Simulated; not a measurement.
# N2Cu2, a composed functional: a self-consistent calculation at fixed positions

Program: an electronic-structure code (development build), plane waves with its own PAW datasets. The cell is a known structure type with other elements put in, at an estimated volume. It was generated, and needn't be a real material.

## Input

Lengths are in Å, energies in eV and positions fractional. Keys for the starting density, mixing and convergence are left out.

```yaml
crystal:
  lattice:
    - [0.0, 2.86750239, 2.86750239]
    - [2.86750239, 0.0, 2.86750239]
    - [2.86750239, 2.86750239, 0.0]
  atoms:
    - { symbol: "N", position: [0.5, 0.5, 0.5] }
    - { symbol: "N", position: [0.75, 0.75, 0.75] }
    - { symbol: Cu, position: [0.0, 0.0, 0.0], spin: 1.0 }
    - { symbol: Cu, position: [0.25, 0.25, 0.25], spin: 1.0 }
kpoints:
  mp_grid: { grid: [5, 5, 5], shift: [0, 0, 0] }
magnetization:
  spin_polarized: true
scf:
  occupations: { method: gaussian, width: 0.0649 }
hamiltonian:
  pseudopotentials: { kind: paw }
  xc: { exchange: pbe, correlation: pbe, exx: { coeff: 0.147 } }
basis:
  ecutwfc: 420
```

## Result

- Free energy: -14007.4420 eV per cell, -3501.8605 eV per atom (its zero depends on the PAW datasets)
- Energy extrapolated to zero smearing: -14007.4420 eV per cell
- Valence electrons: 48
- k-points at the start of the run: 10
- Spin: collinear
- Total spin moment of the cell: about 0.0 μB

Electrons near each atom are the smooth valence density's integral over a sphere (radii in Å: N 1.02, Cu 1.40). The spheres may overlap, only waves up to 11 Å⁻¹ are summed, and the values aren't ionic charges. The spin moments are the program's own, from other spheres that don't overlap.

| Atom | Electrons | Spin moment, μB |
|---|---|---|
| N 1 | 4.24 | 0.47 |
| N 2 | 4.24 | -0.47 |
| Cu 3 | 18.28 | -0.01 |
| Cu 4 | 18.28 | 0.01 |

Long-wave Fourier components of the smooth valence density, as its integral over the cell times exp(-iG·r), in electrons:

| h k l | d, Å | Re | Im |
|---|---|---|---|
| 0 0 1 | 3.311 | 11.7 | -11.7 |
| 0 1 0 | 3.311 | 11.7 | -11.7 |
| 1 0 0 | 3.311 | 11.7 | -11.7 |
| 1 1 1 | 3.311 | 11.7 | 11.7 |
| 1 2 1 | 2.028 | 27.0 | 0.00 |
| 2 1 1 | 2.028 | 27.0 | 0.00 |
| 0 1 -1 | 2.028 | 27.0 | 0.00 |
| 1 0 -1 | 2.028 | 27.0 | 0.00 |
| 1 1 2 | 2.028 | 27.0 | 0.00 |
| 1 -1 0 | 2.028 | 27.0 | 0.00 |
| 0 1 2 | 1.729 | 8.72 | 8.72 |
| 0 2 1 | 1.729 | 8.72 | 8.72 |
| 1 0 2 | 1.729 | 8.72 | 8.72 |
| 1 1 -1 | 1.729 | 8.72 | -8.72 |

This state isn't known to be the ground state.
